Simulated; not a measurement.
# Ti2O8Li6, r2SCAN: a self-consistent calculation at fixed positions

Program: an electronic-structure code (development build), plane waves with its own PAW datasets. The cell is a known structure type with other elements put in, at an estimated volume. It was generated, and needn't be a real material.

## Input

Lengths are in Å, energies in eV and positions fractional. Keys for the starting density, mixing and convergence are left out.

```yaml
crystal:
  lattice:
    - [5.09319076, 0.0, 0.0]
    - [0.0, 5.83985961, 0.0]
    - [-1.74534512, 0.0, 4.78514835]
  atoms:
    - { symbol: Ti, position: [0.25, 0.8645, 0.0] }
    - { symbol: Ti, position: [0.75, 0.1355, 0.0] }
    - { symbol: O, position: [0.012, 0.6292, 0.749] }
    - { symbol: O, position: [0.488, 0.6292, 0.251] }
    - { symbol: O, position: [0.988, 0.3708, 0.251] }
    - { symbol: O, position: [0.512, 0.3708, 0.749] }
    - { symbol: O, position: [0.498, 0.1156, 0.227] }
    - { symbol: O, position: [0.002, 0.1156, 0.773] }
    - { symbol: O, position: [0.502, 0.8844, 0.773] }
    - { symbol: O, position: [0.998, 0.8844, 0.227] }
    - { symbol: Li, position: [0.75, 0.579, 0.0] }
    - { symbol: Li, position: [0.25, 0.421, 0.0] }
    - { symbol: Li, position: [0.75, 0.816, 0.5] }
    - { symbol: Li, position: [0.25, 0.184, 0.5] }
    - { symbol: Li, position: [0.75, 0.454, 0.5] }
    - { symbol: Li, position: [0.25, 0.546, 0.5] }
kpoints:
  mp_grid: { grid: [4, 3, 4], shift: [0.5, 0.0, 0.5] }
magnetization:
  spin_polarized: false
scf:
  occupations: { method: fermi_dirac }
  lower_state_search: "off"
hamiltonian:
  pseudopotentials: { kind: paw }
  xc: r2scan
basis:
  ecutwfc: 500
```

## Result

- Free energy: -10804.5921 eV per cell, -675.2870 eV per atom (its zero depends on the PAW datasets)
- Energy extrapolated to zero smearing: -10804.4270 eV per cell
- Valence electrons: 90
- k-points at the start of the run: 16
- Spin: not polarised

Electrons near each atom are the smooth valence density's integral over a sphere (radii in Å: Ti 1.40, O 0.95, Li 1.40). The spheres may overlap, only waves up to 11 Å⁻¹ are summed, and the values aren't ionic charges.

| Atom | Electrons |
|---|---|
| Ti 1 | 11.67 |
| Ti 2 | 11.67 |
| O 3 | 5.72 |
| O 4 | 5.72 |
| O 5 | 5.72 |
| O 6 | 5.72 |
| O 7 | 5.65 |
| O 8 | 5.65 |
| O 9 | 5.65 |
| O 10 | 5.65 |
| Li 11 | 3.86 |
| Li 12 | 3.86 |
| Li 13 | 3.82 |
| Li 14 | 3.82 |
| Li 15 | 4.10 |
| Li 16 | 4.10 |

Long-wave Fourier components of the smooth valence density, as its integral over the cell times exp(-iG·r), in electrons:

| h k l | d, Å | Re | Im |
|---|---|---|---|
| 0 1 0 | 5.840 | 7.27 | 0.00 |
| 0 0 1 | 4.785 | 17.0 | 0.00 |
| 0 1 1 | 3.701 | 11.7 | 0.00 |
| 0 1 -1 | 3.701 | 11.7 | 0.00 |
| 1 1 0 | 3.701 | 8.63 | 0.00 |
| 1 -1 0 | 3.701 | -8.63 | 0.00 |
| 1 1 -1 | 3.395 | 13.8 | 0.00 |
| 1 -1 -1 | 3.395 | -13.8 | 0.00 |
| 0 2 0 | 2.920 | 1.99 | 0.00 |
| 1 1 1 | 2.612 | 8.85 | 0.00 |
| 1 -1 1 | 2.612 | -8.85 | 0.00 |
| 2 0 -1 | 2.512 | -9.41 | 0.00 |
| 0 2 1 | 2.493 | 0.06 | 0.00 |
| 0 2 -1 | 2.493 | 0.06 | 0.00 |

This state isn't known to be the ground state.
